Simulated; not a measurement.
# Ge6, PBEsol: a self-consistent calculation at fixed positions

Program: an electronic-structure code (development build), plane waves with its own PAW datasets. The cell is a slab in vacuum. It was generated, and needn't be a real material.

## Input

Lengths are in Å, energies in eV and positions fractional. Keys for the starting density, mixing and convergence are left out.

```yaml
crystal:
  lattice:
    - [5.215947, 0.0, 0.0]
    - [2.689311, 4.480312, 0.0]
    - [0.0, 0.0, 20.72717898]
  atoms:
    - { symbol: Ge, position: [0.319113, 0.263501, 0.55240958] }
    - { symbol: Ge, position: [0.299074, 0.2093, 0.41008957] }
    - { symbol: Ge, position: [0.804486, 0.736555, 0.48400629] }
    - { symbol: Ge, position: [0.997069, 0.953766, 0.58991043] }
    - { symbol: Ge, position: [0.811361, 0.260438, 0.48689792] }
    - { symbol: Ge, position: [0.288555, 0.778006, 0.50273334] }
kpoints:
  mp_grid: { grid: [4, 4, 1], shift: [0.5, 0.5, 0.0] }
magnetization:
  spin_polarized: false
scf:
  occupations: { method: fermi_dirac, width: 0.0451 }
  lower_state_search: "off"
hamiltonian:
  pseudopotentials: { kind: paw }
  xc: pbesol
efield:
  axis: 3
  dipole_correction: true
  amplitude: -0.224
basis:
  ecutwfc: 420
```

## Result

- Free energy: -25516.5498 eV per cell, -4252.7583 eV per atom (its zero depends on the PAW datasets)
- Energy extrapolated to zero smearing: -25516.5379 eV per cell
- Valence electrons: 84
- k-points at the start of the run: 8
- Spin: not polarised

Electrons near each atom are the smooth valence density's integral over a sphere (radii in Å: Ge 1.40). The spheres may overlap, only waves up to 11 Å⁻¹ are summed, and the values aren't ionic charges.

| Atom | Electrons |
|---|---|
| Ge 1 | 12.64 |
| Ge 2 | 12.45 |
| Ge 3 | 12.93 |
| Ge 4 | 12.93 |
| Ge 5 | 13.04 |
| Ge 6 | 13.21 |

Long-wave Fourier components of the smooth valence density, as its integral over the cell times exp(-iG·r), in electrons:

| h k l | d, Å | Re | Im |
|---|---|---|---|
| 0 0 1 | 20.727 | -78.0 | 2.25 |
| 0 0 2 | 10.364 | 62.0 | -3.86 |
| 0 0 3 | 6.909 | -41.4 | 4.43 |
| 0 0 4 | 5.182 | 22.3 | -3.82 |
| 1 1 0 | 4.543 | -0.65 | 3.08 |
| 0 1 0 | 4.480 | 13.3 | -7.89 |
| 1 0 0 | 4.472 | 8.69 | -10.8 |
| 1 1 1 | 4.438 | -3.39 | 7.08 |
| 1 1 -1 | 4.438 | 3.46 | -11.3 |
| 0 1 1 | 4.379 | -15.0 | 10.3 |
| 0 1 -1 | 4.379 | -7.17 | 1.84 |
| 1 0 1 | 4.372 | -8.02 | 14.2 |
| 1 0 -1 | 4.372 | -7.18 | 2.95 |
| 1 1 2 | 4.161 | 7.73 | -15.1 |

This state isn't known to be the ground state.
